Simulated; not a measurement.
# FeBr2, a composed functional: a self-consistent calculation at fixed positions

Program: an electronic-structure code (development build), plane waves with its own PAW datasets. The cell is a known structure type with other elements put in, at an estimated volume. It was generated, and needn't be a real material.

## Input

Lengths are in Å, energies in eV and positions fractional. Keys for the starting density, mixing and convergence are left out.

```yaml
crystal:
  lattice:
    - [3.838356, 0.0, 0.0]
    - [-1.919178, 3.324116, 0.0]
    - [0.0, 0.0, 6.219744]
  atoms:
    - { symbol: Fe, position: [0.0, 0.0, 0.0] }
    - { symbol: Br, position: [0.33333, 0.66667, 0.25] }
    - { symbol: Br, position: [0.66667, 0.33333, 0.75] }
kpoints:
  mp_grid: { grid: [3, 3, 2], shift: [0, 0, 0] }
magnetization:
  spin_polarized: false
scf:
  occupations: { method: methfessel_paxton, width: 0.0153 }
hamiltonian:
  pseudopotentials: { kind: paw }
  xc: { exchange: pbe, correlation: pbe, exx: { coeff: 0.348 } }
basis:
  ecutwfc: 420
```

## Result

The hybrid ran on the mesh above. Its free energy and density were then corrected to a 5×5×3 mesh, by adding the change that a PBE run showed between the two meshes.

- Free energy: -10050.9394 eV per cell, -3350.3131 eV per atom (its zero depends on the PAW datasets)
- Valence electrons: 30
- k-points at the start of the run: 6
- Spin: not polarised

Electrons near each atom are the smooth valence density's integral over a sphere (radii in Å: Fe 1.40, Br 1.40). The spheres may overlap, only waves up to 11 Å⁻¹ are summed, and the values aren't ionic charges.

| Atom | Electrons |
|---|---|
| Fe 1 | 14.92 |
| Br 2 | 6.08 |
| Br 3 | 6.08 |

Long-wave Fourier components of the smooth valence density, as its integral over the cell times exp(-iG·r), in electrons:

| h k l | d, Å | Re | Im |
|---|---|---|---|
| 0 0 1 | 6.220 | 14.5 | 0.00 |
| 0 1 0 | 3.324 | 8.54 | 0.00 |
| 1 0 0 | 3.324 | 8.54 | 0.00 |
| 1 -1 0 | 3.324 | 8.54 | 0.00 |
| 0 0 2 | 3.110 | 5.50 | 0.00 |
| 0 1 1 | 2.932 | 15.8 | 0.00 |
| 0 1 -1 | 2.932 | 6.44 | 0.00 |
| 1 0 1 | 2.932 | 6.44 | 0.00 |
| 1 0 -1 | 2.932 | 15.8 | 0.00 |
| 1 -1 1 | 2.932 | 15.8 | 0.00 |
| 1 -1 -1 | 2.932 | 6.44 | 0.00 |
| 0 1 2 | 2.271 | 10.8 | 0.00 |
| 0 1 -2 | 2.271 | 10.7 | 0.00 |
| 1 0 2 | 2.271 | 10.7 | 0.00 |

This state isn't known to be the ground state.
